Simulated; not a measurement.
# Nd4Pd5Ca2, a composed functional: a self-consistent calculation at fixed positions

Program: an electronic-structure code (development build), plane waves with its own PAW datasets. The cell is disordered. It was generated, and needn't be a real material.

## Input

Lengths are in Å, energies in eV and positions fractional. Keys for the starting density, mixing and convergence are left out.

```yaml
crystal:
  lattice:
    - [6.130949, 0.752108, 0.562565]
    - [0.335508, 7.314229, -0.517716]
    - [0.742624, -0.07427, 6.573355]
  atoms:
    - { symbol: Nd, position: [0.218513, 0.212893, 0.406249] }
    - { symbol: Nd, position: [0.740856, 0.906863, 0.527098] }
    - { symbol: Nd, position: [0.72709, 0.182908, 0.09378] }
    - { symbol: Nd, position: [0.94495, 0.640405, 0.863443] }
    - { symbol: Pd, position: [0.231679, 0.90794, 0.684839] }
    - { symbol: Pd, position: [0.108763, 0.897117, 0.151349] }
    - { symbol: Pd, position: [0.750847, 0.30442, 0.66705] }
    - { symbol: Ca, position: [0.361106, 0.613131, 0.352461] }
    - { symbol: Ca, position: [0.235759, 0.249899, 0.920837] }
    - { symbol: Pd, position: [0.44905, 0.568012, 0.90872] }
    - { symbol: Pd, position: [0.824968, 0.502777, 0.351483] }
kpoints:
  mp_grid: { grid: [3, 3, 3], shift: [0.5, 0.5, 0.0] }
magnetization:
  spin_polarized: false
scf:
  occupations: { method: gaussian, width: 0.0109 }
  lower_state_search: "off"
hamiltonian:
  pseudopotentials: { kind: paw }
  xc: { exchange: pbe, correlation: lda }
basis:
  ecutwfc: 420
```

## Result

- Free energy: -68395.6363 eV per cell, -6217.7851 eV per atom (its zero depends on the PAW datasets)
- Energy extrapolated to zero smearing: -68395.6336 eV per cell
- Valence electrons: 166
- k-points at the start of the run: 14
- Spin: not polarised

Electrons near each atom are the smooth valence density's integral over a sphere (radii in Å: Nd 1.40, Pd 1.40, Ca 1.40). The spheres may overlap, only waves up to 11 Å⁻¹ are summed, and the values aren't ionic charges.

| Atom | Electrons |
|---|---|
| Nd 1 | 11.65 |
| Nd 2 | 11.57 |
| Nd 3 | 11.61 |
| Nd 4 | 11.56 |
| Pd 5 | 17.28 |
| Pd 6 | 17.28 |
| Pd 7 | 17.31 |
| Ca 8 | 8.55 |
| Ca 9 | 8.60 |
| Pd 10 | 17.24 |
| Pd 11 | 17.30 |

Long-wave Fourier components of the smooth valence density, as its integral over the cell times exp(-iG·r), in electrons:

| h k l | d, Å | Re | Im |
|---|---|---|---|
| 0 1 0 | 7.201 | -6.75 | 0.85 |
| 0 0 1 | 6.442 | -2.60 | 6.66 |
| 1 0 0 | 5.979 | 12.3 | -0.39 |
| 0 1 -1 | 5.092 | -4.97 | 4.98 |
| 1 1 0 | 5.067 | 32.1 | -17.6 |
| 1 0 1 | 4.945 | -1.64 | -23.9 |
| 0 1 1 | 4.555 | -5.82 | 4.41 |
| 1 -1 0 | 4.242 | -3.44 | -25.6 |
| 1 1 1 | 4.200 | 18.8 | 20.8 |
| 1 0 -1 | 3.976 | -4.04 | -3.00 |
| 1 -1 1 | 3.963 | 9.22 | -7.02 |
| 1 1 -1 | 3.796 | 14.3 | 7.71 |
| 0 2 0 | 3.600 | 4.34 | 6.38 |
| 1 2 0 | 3.362 | -0.27 | 17.4 |

This state isn't known to be the ground state.
